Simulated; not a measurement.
# HoS2Nb, PBE: a self-consistent calculation at fixed positions

Program: an electronic-structure code (development build), plane waves with its own PAW datasets. The cell is a known structure type with other elements put in, then strained and with its atoms displaced. It was generated, and needn't be a real material.

## Input

Lengths are in Å, energies in eV and positions fractional. Keys for the starting density, mixing and convergence are left out.

```yaml
crystal:
  lattice:
    - [1.821261, 3.251941, 0.070956]
    - [-1.843292, 3.26466, 0.091414]
    - [-0.031245, -1.995377, 6.820363]
  atoms:
    - { symbol: Ho, position: [0.491879, 0.505848, 0.510092] }
    - { symbol: S, position: [0.239615, 0.210048, 0.679126] }
    - { symbol: S, position: [0.779355, 0.766733, 0.308041] }
    - { symbol: Nb, position: [0.979086, 0.018627, 0.006603] }
kpoints:
  mp_grid: { grid: [6, 6, 3], shift: [0.5, 0.0, 0.5] }
magnetization:
  spin_polarized: false
scf:
  occupations: { method: fermi_dirac }
  lower_state_search: "off"
hamiltonian:
  pseudopotentials: { kind: paw }
  xc: pbe
basis:
  ecutwfc: 420
```

## Result

- Free energy: -17675.7479 eV per cell, -4418.9370 eV per atom (its zero depends on the PAW datasets)
- Energy extrapolated to zero smearing: -17675.4676 eV per cell
- Valence electrons: 46
- k-points at the start of the run: 54
- Spin: not polarised

Electrons near each atom are the smooth valence density's integral over a sphere (radii in Å: Ho 1.40, S 1.32, Nb 1.40). The spheres may overlap, only waves up to 11 Å⁻¹ are summed, and the values aren't ionic charges.

| Atom | Electrons |
|---|---|
| Ho 1 | 19.50 |
| S 2 | 5.59 |
| S 3 | 5.48 |
| Nb 4 | 10.82 |

Long-wave Fourier components of the smooth valence density, as its integral over the cell times exp(-iG·r), in electrons:

| h k l | d, Å | Re | Im |
|---|---|---|---|
| 0 0 1 | 6.868 | -11.8 | 0.58 |
| 0 0 2 | 3.434 | 18.0 | -2.92 |
| 1 1 -1 | 3.190 | -6.46 | -0.70 |
| 0 1 0 | 3.181 | -6.12 | -0.25 |
| 1 0 0 | 3.154 | -6.42 | 0.13 |
| 1 1 0 | 3.150 | 15.6 | 0.23 |
| 1 0 -1 | 3.030 | 15.1 | 3.29 |
| 0 1 -1 | 3.028 | 15.2 | -0.31 |
| 0 1 1 | 2.762 | 22.5 | -1.82 |
| 1 0 1 | 2.727 | 22.4 | 0.31 |
| 1 1 -2 | 2.691 | 21.9 | 2.09 |
| 1 1 1 | 2.619 | -3.87 | 0.58 |
| 1 0 -2 | 2.501 | -4.10 | -1.28 |
| 0 1 -2 | 2.487 | -4.26 | -1.24 |

This state isn't known to be the ground state.
